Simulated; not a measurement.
# F6PtTa, r2SCAN: a self-consistent calculation at fixed positions

Program: an electronic-structure code (development build), plane waves with its own PAW datasets. The cell is a known structure type with other elements put in, then strained and with its atoms displaced. It was generated, and needn't be a real material.

## Input

Lengths are in Å, energies in eV and positions fractional. Keys for the starting density, mixing and convergence are left out.

```yaml
crystal:
  lattice:
    - [5.107587, -0.001084, 0.000333]
    - [-2.554732, 4.426098, -0.00145]
    - [0.000936, -2.951748, 4.758999]
  atoms:
    - { symbol: F, position: [0.251091, 0.914858, 0.745809] }
    - { symbol: F, position: [0.854112, 0.072062, 0.773246] }
    - { symbol: F, position: [0.661144, 0.503205, 0.760231] }
    - { symbol: F, position: [0.753327, 0.103862, 0.256927] }
    - { symbol: F, position: [0.114261, 0.910018, 0.240037] }
    - { symbol: F, position: [0.370694, 0.481629, 0.255061] }
    - { symbol: Pt, position: [0.98201, 0.002473, 0.99515] }
    - { symbol: Ta, position: [0.527828, 0.984832, 0.484083] }
kpoints:
  mp_grid: { grid: [4, 5, 4], shift: [0.5, 0.5, 0.5] }
magnetization:
  spin_polarized: false
scf:
  occupations: { method: fermi_dirac }
  lower_state_search: "off"
hamiltonian:
  pseudopotentials: { kind: paw }
  xc: r2scan
basis:
  ecutwfc: 500
```

## Result

- Free energy: -27334.2167 eV per cell, -3416.7771 eV per atom (its zero depends on the PAW datasets)
- Energy extrapolated to zero smearing: -27334.1377 eV per cell
- Valence electrons: 73
- k-points at the start of the run: 40
- Spin: not polarised

Electrons near each atom are the smooth valence density's integral over a sphere (radii in Å: F 0.96, Pt 1.40, Ta 1.40). The spheres may overlap, only waves up to 11 Å⁻¹ are summed, and the values aren't ionic charges.

| Atom | Electrons |
|---|---|
| F 1 | 6.80 |
| F 2 | 7.09 |
| F 3 | 6.84 |
| F 4 | 6.93 |
| F 5 | 6.83 |
| F 6 | 6.83 |
| Pt 7 | 18.70 |
| Ta 8 | 11.67 |

Long-wave Fourier components of the smooth valence density, as its integral over the cell times exp(-iG·r), in electrons:

| h k l | d, Å | Re | Im |
|---|---|---|---|
| 0 0 1 | 4.758 | 6.10 | -0.51 |
| 0 1 -1 | 4.228 | 7.21 | -1.34 |
| 1 -1 0 | 4.226 | 9.40 | 2.50 |
| 1 0 0 | 4.225 | 5.88 | 4.55 |
| 1 -1 1 | 3.761 | 28.3 | -0.81 |
| 0 1 0 | 3.760 | 29.0 | 0.03 |
| 1 0 -1 | 3.760 | 27.2 | -0.14 |
| 0 1 -2 | 2.779 | 7.50 | -0.95 |
| 1 -1 -1 | 2.777 | 9.67 | 0.03 |
| 1 0 1 | 2.777 | 11.3 | 1.57 |
| 1 -2 1 | 2.555 | 1.63 | 2.83 |
| 1 1 -1 | 2.554 | 1.76 | 0.98 |
| 2 -1 0 | 2.554 | 1.87 | -1.58 |
| 1 -1 2 | 2.399 | -1.73 | 3.74 |

This state isn't known to be the ground state.
